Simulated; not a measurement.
# Se6Bi4, LDA: a self-consistent calculation at fixed positions

Program: an electronic-structure code (development build), plane waves with its own PAW datasets. The cell is a known structure type with other elements put in, then strained and with its atoms displaced. It was generated, and needn't be a real material.

## Input

Lengths are in Å, energies in eV and positions fractional. Keys for the starting density, mixing and convergence are left out.

```yaml
crystal:
  lattice:
    - [-0.190434, 7.505436, -0.101104]
    - [6.578834, -3.917969, -0.089313]
    - [4.347832, -0.012828, -7.015352]
  atoms:
    - { symbol: Se, position: [0.754089, 0.296009, 0.987731] }
    - { symbol: Se, position: [0.592147, 0.344577, 0.452536] }
    - { symbol: Se, position: [0.117026, 0.038255, 0.000893] }
    - { symbol: Se, position: [0.891249, 0.962508, 0.548743] }
    - { symbol: Se, position: [0.434531, 0.692442, 0.968862] }
    - { symbol: Se, position: [0.242914, 0.646141, 0.495733] }
    - { symbol: Bi, position: [0.434338, 0.070749, 0.882118] }
    - { symbol: Bi, position: [0.568646, 0.074348, 0.375348] }
    - { symbol: Bi, position: [0.075677, 0.415141, 0.873567] }
    - { symbol: Bi, position: [0.305195, 0.452165, 0.36109] }
kpoints:
  mp_grid: { grid: [3, 4, 3], shift: [0.5, 0.5, 0.5] }
magnetization:
  spin_polarized: false
scf:
  occupations: { method: gaussian, width: 0.0921 }
  lower_state_search: "off"
hamiltonian:
  pseudopotentials: { kind: paw }
  xc: lda
basis:
  ecutwfc: 420
```

## Result

- Free energy: -80636.6273 eV per cell, -8063.6627 eV per atom (its zero depends on the PAW datasets)
- Energy extrapolated to zero smearing: -80636.6273 eV per cell
- Valence electrons: 156
- k-points at the start of the run: 18
- Spin: not polarised

Electrons near each atom are the smooth valence density's integral over a sphere (radii in Å: Se 1.40, Bi 1.40). The spheres may overlap, only waves up to 11 Å⁻¹ are summed, and the values aren't ionic charges.

| Atom | Electrons |
|---|---|
| Se 1 | 15.68 |
| Se 2 | 15.18 |
| Se 3 | 15.05 |
| Se 4 | 14.75 |
| Se 5 | 15.02 |
| Se 6 | 15.32 |
| Bi 7 | 12.98 |
| Bi 8 | 13.01 |
| Bi 9 | 13.26 |
| Bi 10 | 12.89 |

Long-wave Fourier components of the smooth valence density, as its integral over the cell times exp(-iG·r), in electrons:

| h k l | d, Å | Re | Im |
|---|---|---|---|
| 0 0 1 | 6.918 | 2.10 | 2.57 |
| 1 -1 0 | 6.344 | -20.2 | 14.6 |
| 0 1 1 | 6.229 | 4.09 | -2.59 |
| 1 0 0 | 6.008 | -17.9 | -15.4 |
| 1 -1 -1 | 5.561 | -6.56 | 1.67 |
| 1 0 1 | 5.507 | 9.13 | 8.56 |
| 0 1 0 | 5.431 | 1.88 | -20.8 |
| 1 -1 1 | 4.112 | -10.4 | -5.21 |
| 0 1 2 | 4.102 | 25.3 | -14.1 |
| 1 0 -1 | 3.946 | 5.57 | -18.4 |
| 1 -2 -1 | 3.827 | -2.20 | -51.1 |
| 2 -1 0 | 3.748 | 47.2 | 4.20 |
| 1 1 1 | 3.661 | 3.04 | -63.6 |
| 1 0 2 | 3.535 | 12.1 | -26.4 |

This state isn't known to be the ground state.
